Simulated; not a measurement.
# Ta2P2, PBE: a self-consistent calculation at fixed positions

Program: an electronic-structure code (development build), plane waves with its own PAW datasets. The cell is strained, with displaced atoms. It was generated, and needn't be a real material.

## Input

Lengths are in Å, energies in eV and positions fractional. Keys for the starting density, mixing and convergence are left out.

```yaml
crystal:
  lattice:
    - [-0.002371, 3.230691, 0.003108]
    - [3.225486, -0.002371, 0.004126]
    - [1.604501, 1.608844, -5.523698]
  atoms:
    - { symbol: Ta, position: [0.046893, 0.011405, 0.992241] }
    - { symbol: Ta, position: [0.687967, 0.257683, 0.529686] }
    - { symbol: P, position: [0.509925, 0.497066, 0.998777] }
    - { symbol: P, position: [0.269778, 0.763631, 0.482405] }
kpoints:
  mp_grid: { grid: [6, 6, 3], shift: [0.0, 0.5, 0.0] }
magnetization:
  spin_polarized: false
scf:
  occupations: { method: fermi_dirac }
  lower_state_search: "off"
hamiltonian:
  pseudopotentials: { kind: paw }
  xc: pbe
basis:
  ecutwfc: 420
```

## Result

- Free energy: -21374.3987 eV per cell, -5343.5997 eV per atom (its zero depends on the PAW datasets)
- Energy extrapolated to zero smearing: -21374.3748 eV per cell
- Valence electrons: 36
- k-points at the start of the run: 54
- Spin: not polarised

Electrons near each atom are the smooth valence density's integral over a sphere (radii in Å: Ta 1.40, P 1.39). The spheres may overlap, only waves up to 11 Å⁻¹ are summed, and the values aren't ionic charges.

| Atom | Electrons |
|---|---|
| Ta 1 | 11.92 |
| Ta 2 | 11.94 |
| P 3 | 5.61 |
| P 4 | 5.62 |

Long-wave Fourier components of the smooth valence density, as the integral over the cell of the density times exp(-iG·r), in electrons:

| h k l | d, Å | Re | Im |
|---|---|---|---|
| 0 0 1 | 5.527 | 0.18 | 2.10 |
| 1 0 0 | 3.103 | 1.72 | 2.50 |
| 1 0 1 | 3.099 | 6.26 | -6.43 |
| 0 1 0 | 3.099 | 4.73 | -5.49 |
| 0 1 1 | 3.094 | 6.60 | 4.55 |
| 0 0 2 | 2.764 | 14.6 | -1.25 |
| 1 0 -1 | 2.432 | 6.59 | -4.76 |
| 0 1 -1 | 2.430 | 3.02 | 3.25 |
| 1 0 2 | 2.427 | 3.77 | 2.98 |
| 0 1 2 | 2.424 | 1.74 | -3.40 |
| 1 -1 0 | 2.284 | 0.32 | -2.85 |
| 1 1 1 | 2.281 | -0.17 | -1.98 |
| 1 -1 1 | 2.111 | 8.46 | 0.25 |
| 1 1 0 | 2.111 | 8.08 | -0.20 |

This state isn't known to be the ground state.
